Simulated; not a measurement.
# Hg2Yb2O9BaTa2Bi2, PBE: a self-consistent calculation at fixed positions

Program: an electronic-structure code (development build), plane waves with its own PAW datasets. The cell is a stack of two films. It was generated, and needn't be a real material.

## Input

Lengths are in Å, energies in eV and positions fractional. Keys for the starting density, mixing and convergence are left out.

```yaml
crystal:
  lattice:
    - [3.781303, 0.032541, 0.13282]
    - [-0.032541, -3.62429, 0.040467]
    - [0.733027, -0.223337, 20.286466]
  atoms:
    - { symbol: Hg, position: [0.277872, 0.787961, 0.046528] }
    - { symbol: Hg, position: [0.262371, 0.789608, 0.212171] }
    - { symbol: Yb, position: [0.785135, 0.292613, 0.128046] }
    - { symbol: Yb, position: [0.794194, 0.280921, 0.291293] }
    - { symbol: O, position: [0.169014, 0.075973, 0.3913] }
    - { symbol: O, position: [0.675899, 0.590814, 0.625987] }
    - { symbol: Ba, position: [0.161126, 0.071576, 0.829755] }
    - { symbol: Ta, position: [0.661337, 0.602268, 0.936198] }
    - { symbol: Ta, position: [0.662133, 0.593956, 0.714806] }
    - { symbol: O, position: [0.690137, 0.599727, 0.825677] }
    - { symbol: O, position: [0.175407, 0.584194, 0.508576] }
    - { symbol: O, position: [0.676475, 0.092098, 0.508268] }
    - { symbol: O, position: [0.692939, 0.098646, 0.928194] }
    - { symbol: O, position: [0.170622, 0.57821, 0.928221] }
    - { symbol: O, position: [0.673994, 0.083345, 0.725626] }
    - { symbol: O, position: [0.176349, 0.586731, 0.724626] }
    - { symbol: Bi, position: [0.177091, 0.078888, 0.565426] }
    - { symbol: Bi, position: [0.679055, 0.581106, 0.448064] }
kpoints:
  mp_grid: { grid: [5, 5, 1], shift: [0.0, 0.0, 0.0] }
magnetization:
  spin_polarized: false
scf:
  occupations: { method: fermi_dirac }
  lower_state_search: "off"
hamiltonian:
  pseudopotentials: { kind: paw }
  xc: pbe
basis:
  ecutwfc: 420
```

## Result

- Free energy: -110935.9978 eV per cell, -6163.1110 eV per atom (its zero depends on the PAW datasets)
- Energy extrapolated to zero smearing: -110935.8872 eV per cell
- Valence electrons: 208
- k-points at the start of the run: 13
- Spin: not polarised

Electrons near each atom are the smooth valence density's integral over a sphere (radii in Å: Hg 1.40, Yb 1.40, O 0.95, Ba 1.40, Ta 1.40, Bi 1.40). The spheres may overlap, only waves up to 11 Å⁻¹ are summed, and the values aren't ionic charges.

| Atom | Electrons |
|---|---|
| Hg 1 | 18.74 |
| Hg 2 | 18.77 |
| Yb 3 | 22.11 |
| Yb 4 | 22.03 |
| O 5 | 5.46 |
| O 6 | 5.76 |
| Ba 7 | 7.59 |
| Ta 8 | 12.52 |
| Ta 9 | 13.02 |
| O 10 | 5.73 |
| O 11 | 5.80 |
| O 12 | 5.80 |
| O 13 | 6.01 |
| O 14 | 5.91 |
| O 15 | 6.02 |
| O 16 | 5.92 |
| Bi 17 | 12.85 |
| Bi 18 | 12.79 |

Long-wave Fourier components of the smooth valence density, as its integral over the cell times exp(-iG·r), in electrons:

| h k l | d, Å | Re | Im |
|---|---|---|---|
| 0 0 1 | 20.244 | 11.0 | -14.4 |
| 0 0 2 | 10.122 | -3.24 | -12.5 |
| 0 0 3 | 6.748 | -12.2 | 3.96 |
| 0 0 4 | 5.061 | 16.1 | 5.06 |
| 0 0 5 | 4.049 | -28.5 | 6.41 |
| 1 0 0 | 3.773 | -1.36 | 21.3 |
| 1 0 1 | 3.758 | -1.67 | -15.2 |
| 1 0 -1 | 3.663 | -5.45 | 7.03 |
| 0 1 0 | 3.623 | -14.0 | 2.30 |
| 1 0 2 | 3.622 | -14.7 | -17.1 |
| 0 1 1 | 3.581 | -22.1 | 5.74 |
| 0 1 -1 | 3.552 | 16.0 | 18.1 |
| 1 0 -2 | 3.456 | 5.62 | -15.7 |
| 0 1 2 | 3.437 | 6.60 | 9.01 |

This state isn't known to be the ground state.
